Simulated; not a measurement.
# TbAl2Ge2, PBE: a self-consistent calculation at fixed positions

Program: an electronic-structure code (development build), plane waves with its own PAW datasets. The cell is strained, with displaced atoms. It was generated, and needn't be a real material.

## Input

Lengths are in Å, energies in eV and positions fractional. Keys for the starting density, mixing and convergence are left out.

```yaml
crystal:
  lattice:
    - [4.442556, -0.060906, -0.046567]
    - [-2.274024, 3.791238, 0.080852]
    - [-0.073191, 0.10448, 6.755056]
  atoms:
    - { symbol: Tb, position: [0.996491, 0.994422, 0.00808] }
    - { symbol: Al, position: [0.33761, 0.669493, 0.640824] }
    - { symbol: Al, position: [0.68964, 0.366694, 0.356802] }
    - { symbol: Ge, position: [0.335867, 0.667683, 0.261792] }
    - { symbol: Ge, position: [0.688689, 0.34729, 0.746944] }
kpoints:
  mp_grid: { grid: [5, 5, 3], shift: [0.0, 0.0, 0.0] }
magnetization:
  spin_polarized: true
scf:
  occupations: { method: fermi_dirac }
hamiltonian:
  pseudopotentials: { kind: paw }
  xc: pbe
basis:
  ecutwfc: 420
```

## Result

- Free energy: -19610.8409 eV per cell, -3922.1682 eV per atom (its zero depends on the PAW datasets)
- Energy extrapolated to zero smearing: -19610.7318 eV per cell
- Valence electrons: 53
- k-points at the start of the run: 38
- Spin: collinear
- Total spin moment of the cell: about 5.7 μB

Electrons near each atom are the smooth valence density's integral over a sphere (radii in Å: Tb 1.40, Al 1.40, Ge 1.40). The spheres may overlap, only waves up to 11 Å⁻¹ are summed, and the values aren't ionic charges. The spin moments are the program's own, from other spheres that don't overlap.

| Atom | Electrons | Spin moment, μB |
|---|---|---|
| Tb 1 | 16.74 | 5.72 |
| Al 2 | 2.02 | -0.01 |
| Al 3 | 2.03 | -0.01 |
| Ge 4 | 13.14 | -0.01 |
| Ge 5 | 13.09 | -0.01 |

Long-wave Fourier components of the smooth valence density, as the integral over the cell of the density times exp(-iG·r), in electrons:

| h k l | d, Å | Re | Im |
|---|---|---|---|
| 0 0 1 | 6.752 | 12.8 | -0.84 |
| 1 -1 0 | 3.870 | 1.17 | 0.14 |
| 1 0 0 | 3.778 | 2.81 | 1.14 |
| 0 1 0 | 3.758 | 0.58 | 1.16 |
| 1 -1 -1 | 3.407 | -3.21 | 0.55 |
| 0 0 2 | 3.376 | -8.43 | -0.15 |
| 0 1 1 | 3.327 | 29.9 | -1.48 |
| 1 -1 1 | 3.310 | 29.8 | -1.85 |
| 1 0 -1 | 3.300 | 30.4 | 0.03 |
| 1 0 1 | 3.294 | -4.15 | 1.42 |
| 0 1 -1 | 3.242 | -3.21 | 1.22 |
| 1 -1 -2 | 2.587 | 20.4 | 1.16 |
| 0 1 2 | 2.550 | 18.2 | -1.53 |
| 1 0 -2 | 2.520 | 16.3 | 1.05 |

This state isn't known to be the ground state. An open f shell has many self-consistent states, and a run often ends in a higher one.
